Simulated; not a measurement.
# Br12Be6, PBE: a self-consistent calculation at fixed positions

Program: an electronic-structure code (development build), plane waves with its own PAW datasets. The cell is a slab in vacuum. It was generated, and needn't be a real material.

## Input

Lengths are in Å, energies in eV and positions fractional. Keys for the starting density, mixing and convergence are left out.

```yaml
crystal:
  lattice:
    - [6.72398, 0.0, 0.0]
    - [-2.435489, 5.175882, 0.0]
    - [0.0, 0.0, 22.311589]
  atoms:
    - { symbol: Br, position: [0.366769, 0.136687, 0.066769] }
    - { symbol: Br, position: [0.831548, 0.405586, 0.298664] }
    - { symbol: Br, position: [0.229526, 0.593992, 0.517714] }
    - { symbol: Br, position: [0.860225, 0.928508, 0.036169] }
    - { symbol: Br, position: [0.232577, 0.129308, 0.239512] }
    - { symbol: Br, position: [0.68805, 0.356047, 0.465661] }
    - { symbol: Br, position: [0.996626, 0.501944, 0.115692] }
    - { symbol: Br, position: [0.425348, 0.724217, 0.346976] }
    - { symbol: Br, position: [0.84552, 0.870006, 0.557401] }
    - { symbol: Br, position: [0.611998, 0.818268, 0.193212] }
    - { symbol: Br, position: [0.067328, 0.042882, 0.407464] }
    - { symbol: Br, position: [0.489966, 0.172436, 0.63731] }
    - { symbol: Be, position: [0.065323, 0.287676, 0.04409] }
    - { symbol: Be, position: [0.541089, 0.500695, 0.271525] }
    - { symbol: Be, position: [0.96428, 0.71599, 0.486961] }
    - { symbol: Be, position: [0.091193, 0.806956, 0.045499] }
    - { symbol: Be, position: [0.527068, 0.995954, 0.26204] }
    - { symbol: Be, position: [0.001795, 0.221665, 0.499311] }
kpoints:
  mp_grid: { grid: [3, 4, 1], shift: [0.0, 0.0, 0.0] }
magnetization:
  spin_polarized: false
scf:
  occupations: { method: fermi_dirac }
  lower_state_search: "off"
hamiltonian:
  pseudopotentials: { kind: paw }
  xc: pbe
basis:
  ecutwfc: 420
```

## Result

- Free energy: -33965.8217 eV per cell, -1886.9901 eV per atom (its zero depends on the PAW datasets)
- Energy extrapolated to zero smearing: -33965.6459 eV per cell
- Valence electrons: 96
- k-points at the start of the run: 7
- Spin: not polarised

Electrons near each atom are the smooth valence density's integral over a sphere (radii in Å: Br 1.40, Be 1.31). The spheres may overlap, only waves up to 11 Å⁻¹ are summed, and the values aren't ionic charges.

| Atom | Electrons |
|---|---|
| Br 1 | 6.13 |
| Br 2 | 6.03 |
| Br 3 | 6.16 |
| Br 4 | 6.34 |
| Br 5 | 6.05 |
| Br 6 | 6.10 |
| Br 7 | 6.12 |
| Br 8 | 6.03 |
| Br 9 | 6.14 |
| Br 10 | 6.16 |
| Br 11 | 6.06 |
| Br 12 | 5.82 |
| Be 13 | 2.04 |
| Be 14 | 1.56 |
| Be 15 | 2.04 |
| Be 16 | 2.35 |
| Be 17 | 1.81 |
| Be 18 | 1.85 |

Long-wave Fourier components of the smooth valence density, as its integral over the cell times exp(-iG·r), in electrons:

| h k l | d, Å | Re | Im |
|---|---|---|---|
| 0 0 1 | 22.312 | -16.0 | -36.3 |
| 0 0 2 | 11.156 | 13.7 | -13.9 |
| 0 0 3 | 7.437 | 0.10 | -2.57 |
| 1 0 0 | 6.084 | 3.08 | 1.77 |
| 1 0 1 | 5.870 | 1.52 | -3.86 |
| 1 0 -1 | 5.870 | 3.36 | -0.28 |
| 0 0 4 | 5.578 | 7.11 | -13.4 |
| 1 0 2 | 5.341 | 14.0 | 2.23 |
| 1 0 -2 | 5.341 | 13.1 | 0.49 |
| 1 -1 0 | 5.178 | 1.77 | -4.31 |
| 0 1 0 | 5.176 | 7.09 | -1.99 |
| 1 -1 1 | 5.044 | 5.12 | 0.22 |
| 1 -1 -1 | 5.044 | -0.79 | 0.39 |
| 0 1 1 | 5.042 | 6.42 | 0.39 |

This state isn't known to be the ground state.
